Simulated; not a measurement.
# Ni8Ga2Tl2, r2SCAN: a self-consistent calculation at fixed positions

Program: an electronic-structure code (development build), plane waves with its own PAW datasets. The cell is a known structure type with other elements put in, at an estimated volume. It was generated, and needn't be a real material.

## Input

Lengths are in Å, energies in eV and positions fractional. Keys for the starting density, mixing and convergence are left out.

```yaml
crystal:
  lattice:
    - [2.348137, 4.06709, 0.0]
    - [-2.348137, 4.06709, 0.0]
    - [0.0, 0.0, 7.248489]
  atoms:
    - { symbol: Ni, position: [0.3333, 0.3334, 0.0] }
    - { symbol: Ni, position: [0.6666, 0.6667, 0.0] }
    - { symbol: Ga, position: [0.3333, 0.3334, 0.5] }
    - { symbol: Ga, position: [0.6666, 0.6667, 0.5] }
    - { symbol: Tl, position: [0.0, 0.0, 0.0] }
    - { symbol: Ni, position: [0.5, 0.5, 0.29] }
    - { symbol: Ni, position: [0.5, 0.0, 0.29] }
    - { symbol: Ni, position: [0.0, 0.5, 0.29] }
    - { symbol: Ni, position: [0.0, 0.5, 0.71] }
    - { symbol: Ni, position: [0.5, 0.0, 0.71] }
    - { symbol: Ni, position: [0.5, 0.5, 0.71] }
    - { symbol: Tl, position: [0.0, 0.0, 0.5] }
kpoints:
  mp_grid: { grid: [5, 5, 3], shift: [0.0, 0.0, 0.0] }
magnetization:
  spin_polarized: false
scf:
  occupations: { method: fermi_dirac, width: 0.0441 }
  lower_state_search: "off"
hamiltonian:
  pseudopotentials: { kind: paw }
  xc: r2scan
basis:
  ecutwfc: 500
```

## Result

- Free energy: -77250.1493 eV per cell, -6437.5124 eV per atom (its zero depends on the PAW datasets)
- Energy extrapolated to zero smearing: -77250.1346 eV per cell
- Valence electrons: 196
- k-points at the start of the run: 18
- Spin: not polarised

Electrons near each atom are the smooth valence density's integral over a sphere (radii in Å: Ni 1.38, Ga 1.40, Tl 1.40). The spheres may overlap, only waves up to 11 Å⁻¹ are summed, and the values aren't ionic charges.

| Atom | Electrons |
|---|---|
| Ni 1 | 17.84 |
| Ni 2 | 17.84 |
| Ga 3 | 14.79 |
| Ga 4 | 14.79 |
| Tl 5 | 11.40 |
| Ni 6 | 18.70 |
| Ni 7 | 18.70 |
| Ni 8 | 18.70 |
| Ni 9 | 18.70 |
| Ni 10 | 18.70 |
| Ni 11 | 18.70 |
| Tl 12 | 11.63 |

Long-wave Fourier components of the smooth valence density, as its integral over the cell times exp(-iG·r), in electrons:

| h k l | d, Å | Re | Im |
|---|---|---|---|
| 0 0 1 | 7.248 | -15.4 | 0.00 |
| 0 1 0 | 4.067 | -38.7 | 0.01 |
| 1 0 0 | 4.067 | -38.7 | -0.01 |
| 1 1 0 | 4.067 | -38.7 | 0.00 |
| 0 0 2 | 3.624 | -11.7 | 0.00 |
| 0 1 1 | 3.547 | 2.63 | 0.00 |
| 0 1 -1 | 3.547 | 2.63 | 0.00 |
| 1 0 1 | 3.547 | 2.63 | 0.00 |
| 1 0 -1 | 3.547 | 2.63 | 0.00 |
| 1 1 1 | 3.547 | 2.64 | 0.00 |
| 1 1 -1 | 3.547 | 2.64 | 0.00 |
| 0 1 2 | 2.706 | 13.5 | 0.01 |
| 0 1 -2 | 2.706 | 13.5 | 0.01 |
| 1 0 2 | 2.706 | 13.5 | -0.01 |

This state isn't known to be the ground state.
